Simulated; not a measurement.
# Se8InMo6, PBE: a self-consistent calculation at fixed positions

Program: an electronic-structure code (development build), plane waves with its own PAW datasets. The cell is a known structure type with other elements put in, then strained and with its atoms displaced. It was generated, and needn't be a real material.

## Input

Lengths are in Å, energies in eV and positions fractional. Keys for the starting density, mixing and convergence are left out.

```yaml
crystal:
  lattice:
    - [4.91932, 2.721544, 3.975042]
    - [-5.091694, 2.99487, 3.992609]
    - [0.150521, -5.46859, 3.811288]
  atoms:
    - { symbol: Se, position: [0.220389, 0.254811, 0.219695] }
    - { symbol: Se, position: [0.774374, 0.742015, 0.756904] }
    - { symbol: Se, position: [0.395762, 0.110358, 0.754365] }
    - { symbol: Se, position: [0.751968, 0.370143, 0.127573] }
    - { symbol: Se, position: [0.140763, 0.73417, 0.408169] }
    - { symbol: Se, position: [0.594048, 0.867174, 0.278116] }
    - { symbol: Se, position: [0.237499, 0.629102, 0.832163] }
    - { symbol: Se, position: [0.879952, 0.255734, 0.589958] }
    - { symbol: In, position: [0.002714, 0.996368, 0.997167] }
    - { symbol: Mo, position: [0.22478, 0.418348, 0.568871] }
    - { symbol: Mo, position: [0.565901, 0.239089, 0.410271] }
    - { symbol: Mo, position: [0.394291, 0.578263, 0.23492] }
    - { symbol: Mo, position: [0.77722, 0.564509, 0.422206] }
    - { symbol: Mo, position: [0.437471, 0.762386, 0.581213] }
    - { symbol: Mo, position: [0.578697, 0.442925, 0.759776] }
kpoints:
  mp_grid: { grid: [3, 3, 3], shift: [0.0, 0.0, 0.5] }
magnetization:
  spin_polarized: false
scf:
  occupations: { method: fermi_dirac }
  lower_state_search: "off"
hamiltonian:
  pseudopotentials: { kind: paw }
  xc: pbe
basis:
  ecutwfc: 420
```

## Result

- Free energy: -79090.8494 eV per cell, -5272.7233 eV per atom (its zero depends on the PAW datasets)
- Energy extrapolated to zero smearing: -79090.7028 eV per cell
- Valence electrons: 225
- k-points at the start of the run: 14
- Spin: not polarised

Electrons near each atom are the smooth valence density's integral over a sphere (radii in Å: Se 1.40, In 1.40, Mo 1.40). The spheres may overlap, only waves up to 11 Å⁻¹ are summed, and the values aren't ionic charges.

| Atom | Electrons |
|---|---|
| Se 1 | 15.13 |
| Se 2 | 15.21 |
| Se 3 | 15.03 |
| Se 4 | 15.25 |
| Se 5 | 15.40 |
| Se 6 | 15.27 |
| Se 7 | 15.44 |
| Se 8 | 15.17 |
| In 9 | 11.28 |
| Mo 10 | 12.92 |
| Mo 11 | 12.73 |
| Mo 12 | 12.83 |
| Mo 13 | 12.81 |
| Mo 14 | 13.08 |
| Mo 15 | 12.70 |

Long-wave Fourier components of the smooth valence density, as its integral over the cell times exp(-iG·r), in electrons:

| h k l | d, Å | Re | Im |
|---|---|---|---|
| 0 1 0 | 7.123 | -33.7 | 1.93 |
| 1 0 0 | 6.882 | -25.4 | -3.66 |
| 0 0 1 | 6.660 | -35.6 | 1.61 |
| 1 -1 0 | 5.000 | -1.63 | 2.85 |
| 0 1 -1 | 4.965 | 21.5 | -5.17 |
| 1 1 0 | 4.901 | 9.88 | -3.72 |
| 1 0 1 | 4.838 | 12.3 | 0.72 |
| 0 1 1 | 4.770 | 6.53 | -4.11 |
| 1 0 -1 | 4.736 | 8.10 | -0.77 |
| 1 -1 1 | 4.085 | 28.2 | -4.41 |
| 1 1 -1 | 3.971 | 15.9 | 0.68 |
| 1 1 1 | 3.924 | 4.03 | -0.47 |
| 1 -1 -1 | 3.917 | 13.1 | -7.56 |
| 0 2 0 | 3.561 | -34.5 | -1.68 |

This state isn't known to be the ground state.
